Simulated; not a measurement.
# K4Ge2As4, PBE: a self-consistent calculation at fixed positions

Program: an electronic-structure code (development build), plane waves with its own PAW datasets. The cell is strained, with displaced atoms. It was generated, and needn't be a real material.

## Input

Lengths are in Å, energies in eV and positions fractional. Keys for the starting density, mixing and convergence are left out.

```yaml
crystal:
  lattice:
    - [0.019106, 0.122721, 6.66419]
    - [6.668892, -3.406938, 3.285629]
    - [6.610598, 3.332823, -3.246844]
  atoms:
    - { symbol: K, position: [0.342015, 0.017262, 0.696999] }
    - { symbol: K, position: [0.652481, 0.998855, 0.303112] }
    - { symbol: K, position: [0.172429, 0.695025, 0.019515] }
    - { symbol: K, position: [0.834923, 0.310088, 0.976825] }
    - { symbol: Ge, position: [0.233507, 0.509051, 0.491124] }
    - { symbol: Ge, position: [0.754434, 0.497241, 0.50156] }
    - { symbol: As, position: [0.320252, 0.781033, 0.4276] }
    - { symbol: As, position: [0.675899, 0.227376, 0.568829] }
    - { symbol: As, position: [0.183436, 0.423208, 0.782411] }
    - { symbol: As, position: [0.84092, 0.567702, 0.234438] }
kpoints:
  mp_grid: { grid: [4, 3, 3], shift: [0.5, 0.5, 0.0] }
magnetization:
  spin_polarized: false
scf:
  occupations: { method: fermi_dirac }
  lower_state_search: "off"
hamiltonian:
  pseudopotentials: { kind: paw }
  xc: pbe
basis:
  ecutwfc: 420
```

## Result

- Free energy: -34169.4497 eV per cell, -3416.9450 eV per atom (its zero depends on the PAW datasets)
- Energy extrapolated to zero smearing: -34169.4477 eV per cell
- Valence electrons: 124
- k-points at the start of the run: 18
- Spin: not polarised

Electrons near each atom are the smooth valence density's integral over a sphere (radii in Å: K 1.40, Ge 1.40, As 1.40). The spheres may overlap, only waves up to 11 Å⁻¹ are summed, and the values aren't ionic charges.

| Atom | Electrons |
|---|---|
| K 1 | 7.82 |
| K 2 | 7.84 |
| K 3 | 7.82 |
| K 4 | 7.83 |
| Ge 5 | 13.12 |
| Ge 6 | 13.07 |
| As 7 | 14.09 |
| As 8 | 14.12 |
| As 9 | 14.12 |
| As 10 | 14.19 |

Long-wave Fourier components of the smooth valence density, as its integral over the cell times exp(-iG·r), in electrons:

| h k l | d, Å | Re | Im |
|---|---|---|---|
| 0 1 1 | 6.639 | 33.6 | -0.03 |
| 0 1 0 | 6.122 | -35.2 | -1.00 |
| 0 0 1 | 6.065 | -35.4 | -0.87 |
| 1 1 0 | 5.968 | -0.14 | 0.66 |
| 1 0 -1 | 5.939 | -1.23 | 0.04 |
| 1 0 0 | 4.871 | 1.46 | -1.30 |
| 1 1 -1 | 4.691 | -1.09 | 0.27 |
| 1 -1 -1 | 3.934 | 22.5 | -1.00 |
| 1 1 1 | 3.920 | -17.4 | 1.13 |
| 1 2 0 | 3.853 | 20.0 | 0.17 |
| 1 0 -2 | 3.809 | -19.2 | -0.43 |
| 0 2 1 | 3.739 | -26.6 | -0.21 |
| 0 1 2 | 3.700 | -24.4 | -1.77 |
| 1 2 1 | 3.697 | -0.76 | -0.77 |

This state isn't known to be the ground state.
